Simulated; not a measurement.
# ZnO4C4H4Mn, r2SCAN: a self-consistent calculation at fixed positions

Program: an electronic-structure code (development build), plane waves with its own PAW datasets. The cell is a crystal's, with a point defect. It was generated, and needn't be a real material.

## Input

Lengths are in Å, energies in eV and positions fractional. Keys for the starting density, mixing and convergence are left out.

```yaml
crystal:
  lattice:
    - [3.850457, 2.997245, 0.02851]
    - [3.970385, -3.149252, 0.077211]
    - [1.964218, 0.008471, -6.035661]
  atoms:
    - { symbol: Zn, position: [0.990383, 0.020045, 0.002463] }
    - { symbol: O, position: [0.793342, 0.190955, 0.756046] }
    - { symbol: O, position: [0.805385, 0.202482, 0.24261] }
    - { symbol: C, position: [0.398736, 0.414603, 0.5962] }
    - { symbol: C, position: [0.587289, 0.611239, 0.419314] }
    - { symbol: H, position: [0.241479, 0.531714, 0.664918] }
    - { symbol: H, position: [0.457517, 0.76595, 0.328065] }
    - { symbol: H, position: [0.307388, 0.302771, 0.494478] }
    - { symbol: H, position: [0.693603, 0.691346, 0.503367] }
    - { symbol: C, position: [0.549664, 0.198055, 0.761224] }
    - { symbol: C, position: [0.825015, 0.450479, 0.235955] }
    - { symbol: O, position: [0.4095, 0.012275, 0.906836] }
    - { symbol: O, position: [0.984855, 0.589475, 0.110378] }
    - { symbol: Mn, position: [0.04819, 0.79499, 0.471807] }
kpoints:
  mp_grid: { grid: [4, 4, 3], shift: [0.5, 0.0, 0.0] }
magnetization:
  spin_polarized: false
scf:
  occupations: { method: fermi_dirac }
  lower_state_search: "off"
hamiltonian:
  pseudopotentials: { kind: paw }
  xc: r2scan
basis:
  ecutwfc: 500
```

## Result

- Free energy: -10564.8031 eV per cell, -754.6288 eV per atom (its zero depends on the PAW datasets)
- Energy extrapolated to zero smearing: -10564.7143 eV per cell
- Valence electrons: 71
- k-points at the start of the run: 24
- Spin: not polarised

Electrons near each atom are the smooth valence density's integral over a sphere (radii in Å: Zn 1.40, O 0.95, C 1.06, H 0.66, Mn 1.40). The spheres may overlap, only waves up to 11 Å⁻¹ are summed, and the values aren't ionic charges.

| Atom | Electrons |
|---|---|
| Zn 1 | 11.65 |
| O 2 | 6.14 |
| O 3 | 6.00 |
| C 4 | 4.73 |
| C 5 | 4.59 |
| H 6 | 1.12 |
| H 7 | 0.95 |
| H 8 | 0.78 |
| H 9 | 0.99 |
| C 10 | 5.67 |
| C 11 | 5.65 |
| O 12 | 5.87 |
| O 13 | 6.06 |
| Mn 14 | 14.17 |

Long-wave Fourier components of the smooth valence density, as its integral over the cell times exp(-iG·r), in electrons:

| h k l | d, Å | Re | Im |
|---|---|---|---|
| 0 0 1 | 6.061 | -1.14 | -2.72 |
| 0 1 0 | 4.843 | 9.54 | 1.02 |
| 1 0 0 | 4.649 | 18.0 | 6.77 |
| 0 1 1 | 4.169 | 20.2 | -4.85 |
| 1 0 1 | 4.098 | 8.44 | -8.00 |
| 1 1 0 | 3.732 | 17.3 | 9.15 |
| 1 1 1 | 3.707 | -9.81 | -10.6 |
| 0 1 -1 | 3.489 | 3.99 | -18.4 |
| 1 0 -1 | 3.382 | -1.18 | 13.4 |
| 1 -1 0 | 3.071 | -3.35 | -10.7 |
| 0 0 2 | 3.031 | 10.5 | 2.70 |
| 1 1 -1 | 2.826 | 0.14 | -8.51 |
| 0 1 2 | 2.807 | 4.86 | 28.2 |
| 1 0 2 | 2.803 | 14.3 | -18.3 |

This state isn't known to be the ground state.
